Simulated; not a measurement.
# Rh4Fe4, a composed functional: a self-consistent calculation at fixed positions

Program: an electronic-structure code (development build), plane waves with its own PAW datasets. The cell is strained, with displaced atoms. It was generated, and needn't be a real material.

## Input

Lengths are in Å, energies in eV and positions fractional. Keys for the starting density, mixing and convergence are left out.

```yaml
crystal:
  lattice:
    - [2.960539, 2.977826, -2.902192]
    - [-2.934036, 2.925619, 2.876487]
    - [2.942486, 0.000399, 2.884538]
  atoms:
    - { symbol: Rh, position: [0.247491, 0.258426, 0.498322], spin: 1.0 }
    - { symbol: Rh, position: [0.749611, 0.744218, 0.505049], spin: -1.0 }
    - { symbol: Rh, position: [0.510797, 0.006297, 0.988459], spin: 1.0 }
    - { symbol: Rh, position: [0.013803, 0.506038, 0.004409], spin: -1.0 }
    - { symbol: Fe, position: [0.01556, 0.013413, 0.01119], spin: 4.0 }
    - { symbol: Fe, position: [0.509063, 0.514719, 0.979929], spin: -4.0 }
    - { symbol: Fe, position: [0.772551, 0.25914, 0.495709], spin: 4.0 }
    - { symbol: Fe, position: [0.26406, 0.756124, 0.511321], spin: -4.0 }
kpoints:
  mp_grid: { grid: [4, 4, 5], shift: [0.0, 0.5, 0.5] }
magnetization:
  spin_polarized: true
scf:
  occupations: { method: fermi_dirac, width: 0.049 }
hamiltonian:
  pseudopotentials: { kind: paw }
  xc: { exchange: { rpw86: 0.88, slater: 0.12 }, correlation: vwn5 }
basis:
  ecutwfc: 420
```

## Result

- Free energy: -43963.7526 eV per cell, -5495.4691 eV per atom (its zero depends on the PAW datasets)
- Energy extrapolated to zero smearing: -43963.7143 eV per cell
- Valence electrons: 132
- k-points at the start of the run: 40
- Spin: collinear
- Total spin moment of the cell: about 0.0 μB

Electrons near each atom are the smooth valence density's integral over a sphere (radii in Å: Rh 1.40, Fe 1.40). The spheres may overlap, only waves up to 11 Å⁻¹ are summed, and the values aren't ionic charges. The spin moments are the program's own, from other spheres that don't overlap.

| Atom | Electrons | Spin moment, μB |
|---|---|---|
| Rh 1 | 16.61 | 0.08 |
| Rh 2 | 16.59 | -0.07 |
| Rh 3 | 16.58 | 0.00 |
| Rh 4 | 16.62 | 0.01 |
| Fe 5 | 15.96 | 2.73 |
| Fe 6 | 16.00 | -2.70 |
| Fe 7 | 15.98 | 2.73 |
| Fe 8 | 15.98 | -2.72 |

Long-wave Fourier components of the smooth valence density, as the integral over the cell of the density times exp(-iG·r), in electrons:

| h k l | d, Å | Re | Im |
|---|---|---|---|
| 1 0 0 | 4.830 | 0.86 | -0.91 |
| 0 1 0 | 4.773 | -1.50 | 0.12 |
| 1 -1 0 | 4.126 | 0.04 | 3.55 |
| 0 0 1 | 4.120 | -0.13 | 2.19 |
| 1 0 1 | 3.153 | -0.32 | -4.19 |
| 0 1 -1 | 3.136 | 3.05 | 1.21 |
| 1 0 -1 | 3.117 | -1.17 | 2.88 |
| 0 1 1 | 3.101 | -0.52 | -1.05 |
| 1 1 0 | 2.951 | 2.50 | -5.01 |
| 1 -1 1 | 2.945 | 2.76 | -0.95 |
| 1 -1 -1 | 2.887 | 3.07 | -0.70 |
| 2 -1 0 | 2.506 | 0.15 | -0.37 |
| 1 -2 0 | 2.482 | -1.81 | -0.82 |
| 2 0 0 | 2.415 | 0.10 | -1.52 |

A later search on this cell and these settings reached a state 5.6 meV per atom lower, so the state above isn't the ground state.
